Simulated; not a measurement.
# Pt4Sb4, r2SCAN: a self-consistent calculation at fixed positions

Program: an electronic-structure code (development build), plane waves with its own PAW datasets. The cell is disordered. It was generated, and needn't be a real material.

## Input

Lengths are in Å, energies in eV and positions fractional. Keys for the starting density, mixing and convergence are left out.

```yaml
crystal:
  lattice:
    - [6.310141, -0.106222, 0.310691]
    - [-0.467755, 4.80614, 2.33101]
    - [1.72319, -3.929065, 4.140617]
  atoms:
    - { symbol: Pt, position: [0.497632, 0.886896, 0.952455] }
    - { symbol: Pt, position: [0.72105, 0.088207, 0.461045] }
    - { symbol: Pt, position: [0.50629, 0.611842, 0.45312] }
    - { symbol: Pt, position: [0.411103, 0.362591, 0.899026] }
    - { symbol: Sb, position: [0.13362, 0.740828, 0.330618] }
    - { symbol: Sb, position: [0.116293, 0.31603, 0.545259] }
    - { symbol: Sb, position: [0.982423, 0.172284, 0.014709] }
    - { symbol: Sb, position: [0.85389, 0.659233, 0.016634] }
kpoints:
  mp_grid: { grid: [3, 4, 4], shift: [0.0, 0.5, 0.0] }
magnetization:
  spin_polarized: false
scf:
  occupations: { method: fermi_dirac }
  lower_state_search: "off"
hamiltonian:
  pseudopotentials: { kind: paw }
  xc: r2scan
basis:
  ecutwfc: 500
```

## Result

- Free energy: -76140.7729 eV per cell, -9517.5966 eV per atom (its zero depends on the PAW datasets)
- Energy extrapolated to zero smearing: -76140.6857 eV per cell
- Valence electrons: 132
- k-points at the start of the run: 24
- Spin: not polarised

Electrons near each atom are the smooth valence density's integral over a sphere (radii in Å: Pt 1.40, Sb 1.40). The spheres may overlap, only waves up to 11 Å⁻¹ are summed, and the values aren't ionic charges.

| Atom | Electrons |
|---|---|
| Pt 1 | 16.81 |
| Pt 2 | 16.90 |
| Pt 3 | 16.82 |
| Pt 4 | 16.89 |
| Sb 5 | 13.08 |
| Sb 6 | 13.10 |
| Sb 7 | 13.13 |
| Sb 8 | 13.20 |

Long-wave Fourier components of the smooth valence density, as its integral over the cell times exp(-iG·r), in electrons:

| h k l | d, Å | Re | Im |
|---|---|---|---|
| 1 0 0 | 5.954 | -9.26 | 1.05 |
| 0 0 1 | 5.352 | 4.15 | -4.30 |
| 0 1 0 | 5.089 | -3.48 | 0.70 |
| 1 0 1 | 4.841 | 3.09 | -11.6 |
| 0 1 -1 | 4.424 | -12.0 | 5.23 |
| 1 -1 1 | 4.062 | 3.37 | -8.08 |
| 1 1 0 | 3.921 | -0.14 | 2.93 |
| 1 -1 0 | 3.818 | 6.43 | 25.5 |
| 1 0 -1 | 3.459 | -4.11 | 11.9 |
| 0 1 1 | 3.228 | 18.7 | -0.01 |
| 1 1 -1 | 3.195 | -20.2 | 5.20 |
| 1 1 1 | 3.132 | -15.7 | -19.8 |
| 2 0 1 | 3.059 | 8.44 | 42.3 |
| 2 0 0 | 2.977 | 22.4 | -1.52 |

This state isn't known to be the ground state.
